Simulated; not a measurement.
# S8Ho4Cu4, r2SCAN: a self-consistent calculation at fixed positions

Program: an electronic-structure code (development build), plane waves with its own PAW datasets. The cell is strained, with displaced atoms. It was generated, and needn't be a real material.

## Input

Lengths are in Å, energies in eV and positions fractional. Keys for the starting density, mixing and convergence are left out.

```yaml
crystal:
  lattice:
    - [13.325071, -0.014485, 0.008778]
    - [-0.004297, 3.951355, 0.000973]
    - [0.004115, 0.001538, 6.249185]
  atoms:
    - { symbol: S, position: [0.457361, 0.215251, 0.74148] }
    - { symbol: S, position: [0.046208, 0.729622, 0.263476] }
    - { symbol: S, position: [0.956407, 0.219742, 0.733567] }
    - { symbol: S, position: [0.535636, 0.748082, 0.24188] }
    - { symbol: Ho, position: [0.137752, 0.236748, 0.533477] }
    - { symbol: Ho, position: [0.381131, 0.657803, 0.996081] }
    - { symbol: Ho, position: [0.619911, 0.301116, 0.011449] }
    - { symbol: Ho, position: [0.872618, 0.710964, 0.50877] }
    - { symbol: Cu, position: [0.437785, 0.2861, 0.404627] }
    - { symbol: Cu, position: [0.063018, 0.749906, 0.889209] }
    - { symbol: Cu, position: [0.951001, 0.25258, 0.090359] }
    - { symbol: Cu, position: [0.561534, 0.753106, 0.636697] }
    - { symbol: S, position: [0.288953, 0.238874, 0.238721] }
    - { symbol: S, position: [0.200907, 0.799234, 0.726957] }
    - { symbol: S, position: [0.792483, 0.32979, 0.262286] }
    - { symbol: S, position: [0.708809, 0.730191, 0.749894] }
kpoints:
  mp_grid: { grid: [2, 5, 3], shift: [0.0, 0.5, 0.5] }
magnetization:
  spin_polarized: false
scf:
  occupations: { method: fermi_dirac, width: 0.0352 }
  lower_state_search: standard
hamiltonian:
  pseudopotentials: { kind: paw }
  xc: r2scan
basis:
  ecutwfc: 500
```

## Result

- Free energy: -79103.6541 eV per cell, -4943.9784 eV per atom (its zero depends on the PAW datasets)
- Energy extrapolated to zero smearing: -79103.4677 eV per cell
- Valence electrons: 208
- k-points at the start of the run: 16
- Spin: not polarised

Electrons near each atom are the smooth valence density's integral over a sphere (radii in Å: S 1.32, Ho 1.40, Cu 1.40). The spheres may overlap, only waves up to 11 Å⁻¹ are summed, and the values aren't ionic charges.

| Atom | Electrons |
|---|---|
| S 1 | 5.62 |
| S 2 | 5.41 |
| S 3 | 5.54 |
| S 4 | 5.54 |
| Ho 5 | 19.11 |
| Ho 6 | 18.98 |
| Ho 7 | 18.93 |
| Ho 8 | 19.00 |
| Cu 9 | 18.73 |
| Cu 10 | 18.68 |
| Cu 11 | 18.49 |
| Cu 12 | 18.71 |
| S 13 | 5.45 |
| S 14 | 5.72 |
| S 15 | 5.45 |
| S 16 | 5.54 |

Long-wave Fourier components of the smooth valence density, as the integral over the cell of the density times exp(-iG·r), in electrons:

| h k l | d, Å | Re | Im |
|---|---|---|---|
| 1 0 0 | 13.325 | -1.64 | -2.69 |
| 2 0 0 | 6.662 | 51.4 | -2.32 |
| 0 0 1 | 6.249 | 0.98 | 9.14 |
| 1 0 1 | 5.661 | -0.08 | 3.29 |
| 1 0 -1 | 5.655 | -2.52 | -1.03 |
| 2 0 1 | 4.561 | 37.8 | -1.36 |
| 2 0 -1 | 4.555 | -21.3 | -5.61 |
| 3 0 0 | 4.442 | -3.73 | -0.73 |
| 0 1 0 | 3.951 | -19.7 | -1.35 |
| 1 -1 0 | 3.791 | 15.3 | -4.13 |
| 1 1 0 | 3.786 | 5.25 | -2.44 |
| 3 0 1 | 3.623 | 63.7 | -6.66 |
| 3 0 -1 | 3.618 | 65.0 | 5.63 |
| 2 -1 0 | 3.402 | -1.28 | -11.8 |

This state isn't known to be the ground state. Spin polarisation was switched off, and a magnetic state may lie much lower.
